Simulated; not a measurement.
# Se4Tl2Ir2, a composed functional: a self-consistent calculation at fixed positions

Program: an electronic-structure code (development build), plane waves with its own PAW datasets. The cell is a known structure type with other elements put in, at an estimated volume. It was generated, and needn't be a real material.

## Input

Lengths are in Å, energies in eV and positions fractional. Keys for the starting density, mixing and convergence are left out.

```yaml
crystal:
  lattice:
    - [0.0, 5.792388, 0.0]
    - [5.792388, 0.0, 0.0]
    - [2.896194, 2.896194, -5.760176]
  atoms:
    - { symbol: Se, position: [0.375, 0.355, 0.75] }
    - { symbol: Se, position: [0.645, 0.125, 0.25] }
    - { symbol: Se, position: [0.875, 0.895, 0.75] }
    - { symbol: Se, position: [0.105, 0.625, 0.25] }
    - { symbol: Tl, position: [0.5, 0.5, 0.0] }
    - { symbol: Tl, position: [0.25, 0.75, 0.5] }
    - { symbol: Ir, position: [0.0, 0.0, 0.0] }
    - { symbol: Ir, position: [0.75, 0.25, 0.5] }
kpoints:
  mp_grid: { grid: [4, 4, 3], shift: [0.0, 0.0, 0.0] }
magnetization:
  spin_polarized: false
scf:
  occupations: { method: tetrahedron }
  lower_state_search: "off"
hamiltonian:
  pseudopotentials: { kind: paw }
  xc: { exchange: r2scan, correlation: pbe }
basis:
  ecutwfc: 500
```

## Result

- Free energy: -68715.3130 eV per cell, -8589.4141 eV per atom (its zero depends on the PAW datasets)
- Valence electrons: 124
- k-points at the start of the run: 17
- Spin: not polarised

Electrons near each atom are the smooth valence density's integral over a sphere (radii in Å: Se 1.40, Tl 1.40, Ir 1.40). The spheres may overlap, only waves up to 11 Å⁻¹ are summed, and the values aren't ionic charges.

| Atom | Electrons |
|---|---|
| Se 1 | 15.31 |
| Se 2 | 15.31 |
| Se 3 | 15.31 |
| Se 4 | 15.31 |
| Tl 5 | 11.46 |
| Tl 6 | 11.46 |
| Ir 7 | 16.00 |
| Ir 8 | 16.00 |

Long-wave Fourier components of the smooth valence density, as its integral over the cell times exp(-iG·r), in electrons:

| h k l | d, Å | Re | Im |
|---|---|---|---|
| 0 1 0 | 5.175 | 6.35 | -6.35 |
| 0 1 1 | 5.175 | 6.35 | 6.35 |
| 1 0 0 | 5.175 | 6.35 | 6.35 |
| 1 0 1 | 5.175 | 6.35 | -6.35 |
| 1 1 0 | 3.338 | 37.3 | 45.9 |
| 1 1 2 | 3.338 | 37.3 | -45.9 |
| 1 -1 1 | 3.338 | 37.3 | 45.9 |
| 1 -1 -1 | 3.338 | 37.3 | -45.9 |
| 0 1 2 | 3.201 | 1.21 | -1.22 |
| 0 1 -1 | 3.201 | 1.22 | 1.22 |
| 1 0 2 | 3.201 | 1.22 | 1.21 |
| 1 0 -1 | 3.201 | 1.22 | -1.22 |
| 0 2 1 | 2.896 | -9.19 | 0.00 |
| 2 0 1 | 2.896 | -9.19 | 0.00 |

This state isn't known to be the ground state.
